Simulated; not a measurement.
# I2Sr4N2, PBE: a self-consistent calculation at fixed positions

Program: an electronic-structure code (development build), plane waves with its own PAW datasets. The cell is a slab in vacuum. It was generated, and needn't be a real material.

## Input

Lengths are in Å, energies in eV and positions fractional. Keys for the starting density, mixing and convergence are left out.

```yaml
crystal:
  lattice:
    - [7.958814, 0.0, 0.0]
    - [0.157363, 4.084219, 0.0]
    - [0.0, 0.0, 21.96806866]
  atoms:
    - { symbol: I, position: [0.876761, 0.48954, 0.44739631] }
    - { symbol: I, position: [0.762348, 0.826826, 0.61307477] }
    - { symbol: Sr, position: [0.664509, 0.88955, 0.38692523] }
    - { symbol: Sr, position: [0.523689, 0.300126, 0.5293128] }
    - { symbol: Sr, position: [0.265446, 0.402085, 0.38858891] }
    - { symbol: Sr, position: [0.151775, 0.826068, 0.54983961] }
    - { symbol: "N", position: [0.375938, 0.874273, 0.45381898] }
    - { symbol: "N", position: [0.262561, 0.426706, 0.61038781] }
kpoints:
  mp_grid: { grid: [3, 5, 1], shift: [0.5, 0.5, 0.0] }
magnetization:
  spin_polarized: false
scf:
  occupations: { method: fermi_dirac, width: 0.0227 }
  lower_state_search: "off"
hamiltonian:
  pseudopotentials: { kind: paw }
  xc: pbe
efield:
  axis: 3
  dipole_correction: true
  amplitude: -0.01
basis:
  ecutwfc: 420
```

## Result

- Free energy: -29972.0530 eV per cell, -3746.5066 eV per atom (its zero depends on the PAW datasets)
- Energy extrapolated to zero smearing: -29972.0352 eV per cell
- Valence electrons: 84
- k-points at the start of the run: 8
- Spin: not polarised

Electrons near each atom are the smooth valence density's integral over a sphere (radii in Å: I 1.40, Sr 1.40, N 1.02). The spheres may overlap, only waves up to 11 Å⁻¹ are summed, and the values aren't ionic charges.

| Atom | Electrons |
|---|---|
| I 1 | 15.27 |
| I 2 | 15.11 |
| Sr 3 | 8.16 |
| Sr 4 | 8.05 |
| Sr 5 | 8.05 |
| Sr 6 | 8.15 |
| N 7 | 4.57 |
| N 8 | 4.41 |

Long-wave Fourier components of the smooth valence density, as its integral over the cell times exp(-iG·r), in electrons:

| h k l | d, Å | Re | Im |
|---|---|---|---|
| 0 0 1 | 21.968 | -71.1 | -0.46 |
| 0 0 2 | 10.984 | 39.2 | 1.06 |
| 1 0 0 | 7.953 | -0.52 | 11.2 |
| 1 0 1 | 7.478 | -3.32 | -7.13 |
| 1 0 -1 | 7.478 | 3.08 | -10.0 |
| 0 0 3 | 7.323 | -4.46 | -2.52 |
| 1 0 2 | 6.442 | 4.54 | 1.27 |
| 1 0 -2 | 6.442 | -1.88 | 3.17 |
| 0 0 4 | 5.492 | -18.9 | 5.00 |
| 1 0 3 | 5.387 | -0.75 | 2.50 |
| 1 0 -3 | 5.387 | -2.70 | 6.18 |
| 1 0 4 | 4.519 | -7.00 | -2.21 |
| 1 0 -4 | 4.519 | 8.10 | -13.4 |
| 0 0 5 | 4.394 | 25.0 | -7.33 |

This state isn't known to be the ground state.
